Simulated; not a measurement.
# Se4SnCdAg2, r2SCAN: a self-consistent calculation at fixed positions

Program: an electronic-structure code (development build), plane waves with its own PAW datasets. The cell is a known structure type with other elements put in, at an estimated volume. It was generated, and needn't be a real material.

## Input

Lengths are in Å, energies in eV and positions fractional. Keys for the starting density, mixing and convergence are left out.

```yaml
crystal:
  lattice:
    - [0.0, 5.948052, 0.0]
    - [5.948052, 0.0, 0.0]
    - [2.974026, 2.974026, -5.81372]
  atoms:
    - { symbol: Se, position: [0.39975, 0.39975, 0.7247] }
    - { symbol: Se, position: [0.60025, 0.12445, 0.2753] }
    - { symbol: Se, position: [0.87555, 0.87555, 0.7247] }
    - { symbol: Se, position: [0.12445, 0.60025, 0.2753] }
    - { symbol: Sn, position: [0.5, 0.5, 0.0] }
    - { symbol: Cd, position: [0.0, 0.0, 0.0] }
    - { symbol: Ag, position: [0.75, 0.25, 0.5] }
    - { symbol: Ag, position: [0.25, 0.75, 0.5] }
kpoints:
  mp_grid: { grid: [4, 4, 3], shift: [0.5, 0.5, 0.5] }
magnetization:
  spin_polarized: false
scf:
  occupations: { method: fermi_dirac }
  lower_state_search: "off"
hamiltonian:
  pseudopotentials: { kind: paw }
  xc: r2scan
basis:
  ecutwfc: 500
```

## Result

- Free energy: -51429.8511 eV per cell, -6428.7314 eV per atom (its zero depends on the PAW datasets)
- Energy extrapolated to zero smearing: -51429.8500 eV per cell
- Valence electrons: 136
- k-points at the start of the run: 16
- Spin: not polarised

Electrons near each atom are the smooth valence density's integral over a sphere (radii in Å: Se 1.40, Sn 1.40, Cd 1.40, Ag 1.40). The spheres may overlap, only waves up to 11 Å⁻¹ are summed, and the values aren't ionic charges.

| Atom | Electrons |
|---|---|
| Se 1 | 15.21 |
| Se 2 | 15.21 |
| Se 3 | 15.21 |
| Se 4 | 15.21 |
| Sn 5 | 12.27 |
| Cd 6 | 18.64 |
| Ag 7 | 18.32 |
| Ag 8 | 18.32 |

Long-wave Fourier components of the smooth valence density, as its integral over the cell times exp(-iG·r), in electrons:

| h k l | d, Å | Re | Im |
|---|---|---|---|
| 0 0 1 | 5.814 | -13.4 | 0.00 |
| 0 1 0 | 5.295 | 3.22 | 0.00 |
| 0 1 1 | 5.295 | 3.22 | 0.00 |
| 1 0 0 | 5.295 | 3.22 | 0.00 |
| 1 0 1 | 5.295 | 3.22 | 0.00 |
| 1 1 1 | 4.206 | -4.15 | 0.00 |
| 1 -1 0 | 4.206 | -4.14 | 0.00 |
| 1 1 0 | 3.408 | 50.8 | 46.2 |
| 1 1 2 | 3.408 | 50.8 | -46.2 |
| 1 -1 1 | 3.408 | 50.8 | 46.2 |
| 1 -1 -1 | 3.408 | 50.8 | -46.2 |
| 0 1 2 | 3.247 | 8.56 | 0.00 |
| 0 1 -1 | 3.247 | 8.56 | 0.00 |
| 1 0 2 | 3.247 | 8.56 | 0.00 |

This state isn't known to be the ground state.
